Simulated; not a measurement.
# LuCl4, LDA: a self-consistent calculation at fixed positions

Program: an electronic-structure code (development build), plane waves with its own PAW datasets. The system is an isolated atom, molecule or cluster in a periodic box.

## Input

Lengths are in Å, energies in eV and positions fractional. Keys for the starting density, mixing and convergence are left out.

```yaml
crystal:
  lattice:
    - [12.328764, 0.0, 0.0]
    - [0.0, 12.328764, 0.0]
    - [0.0, 0.0, 12.328764]
  atoms:
    - { symbol: Lu, position: [0.5, 0.5, 0.5] }
    - { symbol: Cl, position: [0.63962308, 0.63962308, 0.63962308] }
    - { symbol: Cl, position: [0.63962308, 0.36037692, 0.36037692] }
    - { symbol: Cl, position: [0.36037692, 0.63962308, 0.36037692] }
    - { symbol: Cl, position: [0.36037692, 0.36037692, 0.63962308] }
kpoints:
  mp_grid: { grid: [1, 1, 1], shift: [0.0, 0.0, 0.0] }
magnetization:
  spin_polarized: false
scf:
  occupations: { method: gaussian, width: 0.013 }
  lower_state_search: "off"
hamiltonian:
  pseudopotentials: { kind: paw }
  xc: lda
basis:
  ecutwfc: 420
```

## Result

- Free energy: -18670.6570 eV per cell, -3734.1314 eV per atom (its zero depends on the PAW datasets)
- Energy extrapolated to zero smearing: -18670.6501 eV per cell
- Valence electrons: 53
- k-points at the start of the run: 1
- Spin: not polarised

Electrons near each atom are the smooth valence density's integral over a sphere (radii in Å: Lu 1.40, Cl 1.28). The spheres may overlap, only waves up to 11 Å⁻¹ are summed, and the values aren't ionic charges.

| Atom | Electrons |
|---|---|
| Lu 1 | 22.40 |
| Cl 2 | 5.99 |
| Cl 3 | 5.99 |
| Cl 4 | 5.99 |
| Cl 5 | 5.99 |

Long-wave Fourier components of the smooth valence density, as its integral over the cell times exp(-iG·r), in electrons:

| h k l | d, Å | Re | Im |
|---|---|---|---|
| 0 0 1 | 12.329 | -41.2 | 0.00 |
| 0 1 0 | 12.329 | -41.2 | 0.00 |
| 1 0 0 | 12.329 | -41.2 | 0.00 |
| 0 1 1 | 8.718 | 33.7 | 0.00 |
| 0 1 -1 | 8.718 | 33.7 | 0.00 |
| 1 0 1 | 8.718 | 33.7 | 0.00 |
| 1 0 -1 | 8.718 | 33.7 | 0.00 |
| 1 1 0 | 8.718 | 33.7 | 0.00 |
| 1 -1 0 | 8.718 | 33.7 | 0.00 |
| 1 1 1 | 7.118 | -29.0 | -11.4 |
| 1 1 -1 | 7.118 | -29.0 | 11.4 |
| 1 -1 1 | 7.118 | -29.0 | 11.4 |
| 1 -1 -1 | 7.118 | -29.0 | -11.4 |
| 0 0 2 | 6.164 | 17.5 | 0.00 |

This state isn't known to be the ground state.
